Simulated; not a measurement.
# S4Cu4, r2SCAN: a self-consistent calculation at fixed positions

Program: an electronic-structure code (development build), plane waves with its own PAW datasets. The cell is a known structure type with other elements put in, at an estimated volume. It was generated, and needn't be a real material.

## Input

Lengths are in Å, energies in eV and positions fractional. Keys for the starting density, mixing and convergence are left out.

```yaml
crystal:
  lattice:
    - [3.81039752, 0.0, 0.0]
    - [0.0, 10.3179423, 0.0]
    - [0.0, 0.0, 3.70269255]
  atoms:
    - { symbol: S, position: [0.481, 0.8499, 0.25] }
    - { symbol: S, position: [0.519, 0.1501, 0.75] }
    - { symbol: S, position: [0.981, 0.6501, 0.75] }
    - { symbol: S, position: [0.019, 0.3499, 0.25] }
    - { symbol: Cu, position: [0.0765, 0.1232, 0.25] }
    - { symbol: Cu, position: [0.9235, 0.8768, 0.75] }
    - { symbol: Cu, position: [0.5765, 0.3768, 0.75] }
    - { symbol: Cu, position: [0.4235, 0.6232, 0.25] }
kpoints:
  mp_grid: { grid: [5, 2, 5], shift: [0.0, 0.5, 0.0] }
magnetization:
  spin_polarized: false
scf:
  occupations: { method: fermi_dirac }
hamiltonian:
  pseudopotentials: { kind: paw }
  xc: r2scan
basis:
  ecutwfc: 500
```

## Result

- Free energy: -30146.3862 eV per cell, -3768.2983 eV per atom (its zero depends on the PAW datasets)
- Energy extrapolated to zero smearing: -30146.2623 eV per cell
- Valence electrons: 100
- k-points at the start of the run: 9
- Spin: not polarised

Electrons near each atom are the smooth valence density's integral over a sphere (radii in Å: S 1.32, Cu 1.40). The spheres may overlap, only waves up to 11 Å⁻¹ are summed, and the values aren't ionic charges.

| Atom | Electrons |
|---|---|
| S 1 | 5.17 |
| S 2 | 5.17 |
| S 3 | 5.17 |
| S 4 | 5.17 |
| Cu 5 | 18.25 |
| Cu 6 | 18.25 |
| Cu 7 | 18.25 |
| Cu 8 | 18.25 |

Long-wave Fourier components of the smooth valence density, as its integral over the cell times exp(-iG·r), in electrons:

| h k l | d, Å | Re | Im |
|---|---|---|---|
| 0 2 0 | 5.159 | -4.20 | 0.00 |
| 1 1 0 | 3.574 | 31.5 | 0.00 |
| 1 -1 0 | 3.574 | 31.5 | 0.00 |
| 1 2 0 | 3.065 | -26.0 | 0.00 |
| 1 -2 0 | 3.065 | 26.0 | 0.00 |
| 0 2 1 | 3.008 | -48.3 | 0.00 |
| 0 2 -1 | 3.008 | 48.3 | 0.00 |
| 1 0 1 | 2.655 | -26.3 | 0.00 |
| 1 0 -1 | 2.655 | 26.3 | 0.00 |
| 0 4 0 | 2.579 | -60.1 | 0.00 |
| 1 1 1 | 2.572 | -39.3 | 0.00 |
| 1 1 -1 | 2.572 | 39.3 | 0.00 |
| 1 -1 1 | 2.572 | 39.3 | 0.00 |
| 1 -1 -1 | 2.572 | -39.3 | 0.00 |

This state isn't known to be the ground state.
